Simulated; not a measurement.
# NiTiSb, PBE: a self-consistent calculation at fixed positions

Program: an electronic-structure code (development build), plane waves with its own PAW datasets. The cell is strained, with displaced atoms. It was generated, and needn't be a real material.

## Input

Lengths are in Å, energies in eV and positions fractional. Keys for the starting density, mixing and convergence are left out.

```yaml
crystal:
  lattice:
    - [0.003, 2.96294, 2.960205]
    - [2.968658, -0.002463, 2.965668]
    - [2.967785, 2.96753, -0.00159]
  atoms:
    - { symbol: Ni, position: [0.006273, 0.993034, 0.983771] }
    - { symbol: Ti, position: [0.261309, 0.2633, 0.207488] }
    - { symbol: Sb, position: [0.760429, 0.740207, 0.758871] }
kpoints:
  mp_grid: { grid: [5, 5, 5], shift: [0.5, 0.5, 0.5] }
magnetization:
  spin_polarized: false
scf:
  occupations: { method: fermi_dirac }
  lower_state_search: "off"
hamiltonian:
  pseudopotentials: { kind: paw }
  xc: pbe
basis:
  ecutwfc: 420
```

## Result

- Free energy: -14825.2937 eV per cell, -4941.7646 eV per atom (its zero depends on the PAW datasets)
- Energy extrapolated to zero smearing: -14825.2413 eV per cell
- Valence electrons: 45
- k-points at the start of the run: 63
- Spin: not polarised

Electrons near each atom are the smooth valence density's integral over a sphere (radii in Å: Ni 1.38, Ti 1.40, Sb 1.40). The spheres may overlap, only waves up to 11 Å⁻¹ are summed, and the values aren't ionic charges.

| Atom | Electrons |
|---|---|
| Ni 1 | 18.13 |
| Ti 2 | 10.97 |
| Sb 3 | 13.44 |

Long-wave Fourier components of the smooth valence density, as its integral over the cell times exp(-iG·r), in electrons:

| h k l | d, Å | Re | Im |
|---|---|---|---|
| 0 1 0 | 3.428 | 13.2 | 2.46 |
| 0 0 1 | 3.426 | 17.1 | 3.55 |
| 1 1 1 | 3.424 | 12.9 | -0.30 |
| 1 0 0 | 3.419 | 14.5 | 1.24 |
| 0 1 1 | 2.967 | -2.44 | 0.60 |
| 1 0 1 | 2.966 | -2.23 | 0.49 |
| 1 1 0 | 2.964 | -2.32 | 1.22 |
| 0 1 -1 | 2.099 | 21.8 | -1.67 |
| 1 1 2 | 2.099 | 21.5 | 3.44 |
| 1 2 1 | 2.098 | 22.0 | 1.79 |
| 1 -1 0 | 2.097 | 22.0 | -1.62 |
| 1 0 -1 | 2.095 | 21.7 | -3.29 |
| 2 1 1 | 2.094 | 22.0 | 0.17 |
| 1 0 2 | 1.790 | 6.49 | 0.27 |

This state isn't known to be the ground state.
